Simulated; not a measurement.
# Fe2V2O8H, PBE: a self-consistent calculation at fixed positions

Program: an electronic-structure code (development build), plane waves with its own PAW datasets. The cell is a crystal's, with a point defect. It was generated, and needn't be a real material.

## Input

Lengths are in Å, energies in eV and positions fractional. Keys for the starting density, mixing and convergence are left out.

```yaml
crystal:
  lattice:
    - [2.858767, 4.260386, -0.002094]
    - [2.843097, -4.249725, -0.008039]
    - [0.011003, -0.004392, -6.389048]
  atoms:
    - { symbol: Fe, position: [0.986034, 0.987288, 0.010487] }
    - { symbol: Fe, position: [0.999572, 0.007799, 0.502812] }
    - { symbol: V, position: [0.359457, 0.640174, 0.732768] }
    - { symbol: V, position: [0.625091, 0.33953, 0.233234] }
    - { symbol: O, position: [0.226397, 0.762075, 0.962804] }
    - { symbol: O, position: [0.776607, 0.245393, 0.450763] }
    - { symbol: O, position: [0.764237, 0.238046, 0.032014] }
    - { symbol: O, position: [0.225409, 0.749181, 0.531404] }
    - { symbol: O, position: [0.220792, 0.248857, 0.757024] }
    - { symbol: O, position: [0.785317, 0.753123, 0.252658] }
    - { symbol: O, position: [0.266021, 0.230909, 0.254398] }
    - { symbol: O, position: [0.748475, 0.773415, 0.73909] }
    - { symbol: H, position: [0.452908, 0.793944, 0.220424] }
kpoints:
  mp_grid: { grid: [4, 4, 3], shift: [0.5, 0.5, 0.0] }
magnetization:
  spin_polarized: false
scf:
  occupations: { method: fermi_dirac, width: 0.1201 }
  lower_state_search: "off"
hamiltonian:
  pseudopotentials: { kind: paw }
  xc: pbe
basis:
  ecutwfc: 420
```

## Result

- Free energy: -19339.0114 eV per cell, -1487.6163 eV per atom (its zero depends on the PAW datasets)
- Energy extrapolated to zero smearing: -19338.8099 eV per cell
- Valence electrons: 107
- k-points at the start of the run: 24
- Spin: not polarised

Electrons near each atom are the smooth valence density's integral over a sphere (radii in Å: Fe 1.40, V 1.40, O 0.95, H 0.66). The spheres may overlap, only waves up to 11 Å⁻¹ are summed, and the values aren't ionic charges.

| Atom | Electrons |
|---|---|
| Fe 1 | 15.69 |
| Fe 2 | 15.69 |
| V 3 | 13.85 |
| V 4 | 14.32 |
| O 5 | 5.56 |
| O 6 | 5.61 |
| O 7 | 5.70 |
| O 8 | 5.69 |
| O 9 | 5.59 |
| O 10 | 5.58 |
| O 11 | 5.68 |
| O 12 | 5.60 |
| H 13 | 0.38 |

Long-wave Fourier components of the smooth valence density, as the integral over the cell of the density times exp(-iG·r), in electrons:

| h k l | d, Å | Re | Im |
|---|---|---|---|
| 0 0 1 | 6.389 | -0.19 | -1.89 |
| 1 0 0 | 4.745 | 17.1 | 0.39 |
| 0 1 0 | 4.729 | 17.7 | 0.20 |
| 1 -1 0 | 4.255 | 21.5 | 0.86 |
| 1 0 1 | 3.813 | 17.6 | 3.08 |
| 0 1 1 | 3.808 | -18.3 | -2.26 |
| 1 0 -1 | 3.805 | -18.7 | 1.31 |
| 0 1 -1 | 3.794 | 19.7 | 1.16 |
| 1 -1 -1 | 3.544 | 19.4 | -3.22 |
| 1 -1 1 | 3.539 | -20.3 | -2.31 |
| 0 0 2 | 3.195 | 3.96 | -4.41 |
| 1 1 0 | 2.851 | 37.3 | 3.74 |
| 1 0 2 | 2.653 | 32.4 | 2.09 |
| 0 1 2 | 2.652 | 30.5 | 1.05 |

This state isn't known to be the ground state. Spin polarisation was switched off, and a magnetic state may lie much lower.
